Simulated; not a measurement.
# B2Os3Lu, LDA +U with spin-orbit coupling: a self-consistent calculation at fixed positions

Program: an electronic-structure code (development build), plane waves with its own PAW datasets. The cell is strained, with displaced atoms. It was generated, and needn't be a real material.

## Input

Lengths are in Å, energies in eV and positions fractional. Keys for the starting density, mixing and convergence are left out.

```yaml
crystal:
  lattice:
    - [5.494501, 0.048602, -0.009431]
    - [-2.705159, 4.7985, -0.049585]
    - [-0.005297, -0.035218, 3.014196]
  atoms:
    - { symbol: B, position: [0.358343, 0.644775, 0.986123] }
    - { symbol: B, position: [0.667705, 0.342677, 0.976862] }
    - { symbol: Os, position: [0.518998, 0.030333, 0.562352], spin: 2, spin_axis: [-0.00176, -0.01168, 0.99993] }
    - { symbol: Os, position: [0.538161, 0.489203, 0.450795], spin: 2, spin_axis: [-0.00176, -0.01168, 0.99993] }
    - { symbol: Os, position: [0.979644, 0.468845, 0.460625], spin: 2, spin_axis: [-0.00176, -0.01168, 0.99993] }
    - { symbol: Lu, position: [0.997058, 0.987692, 0.006773] }
kpoints:
  mp_grid: { grid: [4, 4, 6], shift: [0.0, 0.5, 0.0] }
magnetization:
  noncollinear: true
  spin_orbit: true
scf:
  occupations: { method: fermi_dirac }
hamiltonian:
  pseudopotentials: { kind: paw_fr }
  xc: lda
  hubbard:
    projectors: all-electron-ortho-atomic
    sites: [{ species: Os, l: d, u_eff: 1.59 }]
basis:
  ecutwfc: 420
```

## Result

- Free energy: -48243.3474 eV per cell, -8040.5579 eV per atom (its zero depends on the PAW datasets)
- Energy extrapolated to zero smearing: -48243.2848 eV per cell
- Valence electrons: 79
- k-points at the start of the run: 96
- Spin: spinor wavefunctions, with every site's spin moment under 0.01 μB

Electrons near each atom are the smooth valence density's integral over a sphere (radii in Å: B 1.15, Os 1.40, Lu 1.40). The spheres may overlap, only waves up to 11 Å⁻¹ are summed, and the values aren't ionic charges.

| Atom | Electrons |
|---|---|
| B 1 | 2.95 |
| B 2 | 4.04 |
| Os 3 | 15.33 |
| Os 4 | 15.63 |
| Os 5 | 15.29 |
| Lu 6 | 22.98 |

Eigenvalues of the Hubbard occupation matrices (spin and orbital together):

- Os 3 5d: 0.59 0.59 0.64 0.64 0.68 0.68 0.74 0.74 0.82 0.82
- Os 4 5d: 0.57 0.57 0.65 0.65 0.69 0.69 0.73 0.73 0.83 0.83
- Os 5 5d: 0.59 0.59 0.65 0.65 0.67 0.67 0.74 0.74 0.83 0.83

Long-wave Fourier components of the smooth valence density, as its integral over the cell times exp(-iG·r), in electrons:

| h k l | d, Å | Re | Im |
|---|---|---|---|
| 0 1 0 | 4.821 | 5.86 | -4.26 |
| 1 0 0 | 4.810 | 6.31 | 6.79 |
| 1 -1 0 | 4.738 | 6.37 | -4.97 |
| 0 0 1 | 3.014 | -6.01 | -1.95 |
| 1 1 0 | 2.796 | 11.0 | -0.07 |
| 1 -2 0 | 2.753 | 10.5 | -3.81 |
| 2 -1 0 | 2.747 | 11.3 | 2.34 |
| 0 1 -1 | 2.582 | 21.7 | -1.87 |
| 1 0 -1 | 2.570 | 20.6 | 0.19 |
| 1 -1 1 | 2.553 | 21.7 | -2.69 |
| 1 0 1 | 2.538 | 21.2 | -6.30 |
| 1 -1 -1 | 2.533 | 22.2 | 5.30 |
| 0 1 1 | 2.530 | 21.6 | 10.4 |
| 0 2 0 | 2.411 | 33.7 | 3.25 |

This state isn't known to be the ground state.
